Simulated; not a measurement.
# TaPb, a composed functional +U: a self-consistent calculation at fixed positions

Program: an electronic-structure code (development build), plane waves with its own PAW datasets. The cell is a known structure type with other elements put in, then strained and with its atoms displaced. It was generated, and needn't be a real material.

## Input

Lengths are in Å, energies in eV and positions fractional. Keys for the starting density, mixing and convergence are left out.

```yaml
crystal:
  lattice:
    - [-0.016026, 2.828873, 2.807047]
    - [2.788204, -0.013431, 2.804451]
    - [2.794409, 2.832483, -0.019636]
  atoms:
    - { symbol: Ta, position: [0.50728, 0.531998, 0.461545] }
    - { symbol: Pb, position: [0.042593, 0.943817, 0.036653] }
kpoints:
  mp_grid: { grid: [6, 6, 6], shift: [0.0, 0.5, 0.0] }
magnetization:
  spin_polarized: false
scf:
  occupations: { method: fermi_dirac, width: 0.0103 }
  lower_state_search: "off"
hamiltonian:
  pseudopotentials: { kind: paw }
  xc: { exchange: r2scan, correlation: pbesol }
  hubbard:
    projectors: all-electron-ortho-atomic
    sites: [{ species: Ta, l: d, u_eff: 7.07 }]
basis:
  ecutwfc: 500
```

## Result

- Free energy: -21881.5243 eV per cell, -10940.7622 eV per atom (its zero depends on the PAW datasets)
- Energy extrapolated to zero smearing: -21881.5242 eV per cell
- Valence electrons: 27
- k-points at the start of the run: 108
- Spin: not polarised

Electrons near each atom are the smooth valence density's integral over a sphere (radii in Å: Ta 1.40, Pb 1.40). The spheres may overlap, only waves up to 11 Å⁻¹ are summed, and the values aren't ionic charges.

| Atom | Electrons |
|---|---|
| Ta 1 | 11.22 |
| Pb 2 | 12.63 |

Eigenvalues of the Hubbard occupation matrices (for one spin):

- Ta 1 5d: 0.10 0.13 0.16 0.71 0.77

Long-wave Fourier components of the smooth valence density, as its integral over the cell times exp(-iG·r), in electrons:

| h k l | d, Å | Re | Im |
|---|---|---|---|
| 0 0 1 | 3.264 | 1.04 | -3.60 |
| 1 0 0 | 3.259 | 0.78 | -1.85 |
| 0 1 0 | 3.255 | 0.70 | 4.25 |
| 1 1 1 | 3.234 | 0.97 | -1.16 |
| 1 0 1 | 2.837 | 12.3 | -2.18 |
| 1 1 0 | 2.816 | 13.0 | -0.87 |
| 0 1 1 | 2.799 | 13.1 | 1.12 |
| 0 1 -1 | 2.005 | 6.64 | 0.85 |
| 1 -1 0 | 1.996 | 6.78 | -1.89 |
| 1 0 -1 | 1.993 | 7.47 | -1.13 |
| 2 1 1 | 1.992 | 7.25 | -1.89 |
| 1 1 2 | 1.989 | 7.21 | -0.74 |
| 1 2 1 | 1.977 | 7.30 | 0.17 |
| 1 -1 1 | 1.711 | -0.40 | -3.36 |

A later search on this cell and these settings reached a lower state, so the state above isn't the ground state.
